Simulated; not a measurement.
# LiCl, a composed functional: a self-consistent calculation at fixed positions

Program: an electronic-structure code (development build), plane waves with its own PAW datasets. The cell is a known structure type with other elements put in, at an estimated volume, with no exact symmetry. It was generated, and needn't be a real material.

## Input

Lengths are in Å, energies in eV and positions fractional. Keys for the starting density, mixing and convergence are left out.

```yaml
crystal:
  lattice:
    - [0.00460115, 2.40701059, 2.36759555]
    - [2.40720516, 0.01251493, 2.35968078]
    - [2.42126969, 2.41316134, -0.00155059]
  atoms:
    - { symbol: Li, position: [0.995762, 0.988107, 0.020472] }
    - { symbol: Cl, position: [0.472891, 0.512728, 0.475275] }
kpoints:
  mp_grid: { grid: [6, 6, 6], shift: [0.5, 0.5, 0.5] }
magnetization:
  spin_polarized: false
scf:
  occupations: { method: cold, width: 0.0187 }
  lower_state_search: "off"
hamiltonian:
  pseudopotentials: { kind: paw }
  xc: { exchange: r2scan, correlation: pbesol }
basis:
  ecutwfc: 500
```

## Result

- Free energy: -1296.1596 eV per cell, -648.0798 eV per atom (its zero depends on the PAW datasets)
- Energy extrapolated to zero smearing: -1296.1596 eV per cell
- Valence electrons: 10
- k-points at the start of the run: 108
- Spin: not polarised

Electrons near each atom are the smooth valence density's integral over a sphere (radii in Å: Li 1.40, Cl 1.28). The spheres may overlap, only waves up to 11 Å⁻¹ are summed, and the values aren't ionic charges.

| Atom | Electrons |
|---|---|
| Li 1 | 3.14 |
| Cl 2 | 6.40 |

Long-wave Fourier components of the smooth valence density, as its integral over the cell times exp(-iG·r), in electrons:

| h k l | d, Å | Re | Im |
|---|---|---|---|
| 0 0 1 | 2.772 | -1.37 | -0.74 |
| 1 1 1 | 2.769 | -1.29 | -0.84 |
| 1 0 0 | 2.762 | -1.33 | -0.50 |
| 0 1 0 | 2.750 | -1.35 | 0.39 |
| 0 1 1 | 2.412 | 4.04 | 0.09 |
| 1 0 1 | 2.404 | 3.89 | 0.59 |
| 1 1 0 | 2.364 | 3.90 | 0.37 |
| 1 1 2 | 1.709 | 1.94 | 0.05 |
| 1 -1 0 | 1.696 | 1.95 | 0.09 |
| 1 0 -1 | 1.692 | 1.94 | 0.22 |
| 2 1 1 | 1.688 | 1.89 | 0.24 |
| 1 2 1 | 1.685 | 1.93 | 0.16 |
| 0 1 -1 | 1.683 | 1.89 | 0.13 |
| 0 1 2 | 1.456 | 1.07 | -0.25 |

This state isn't known to be the ground state.
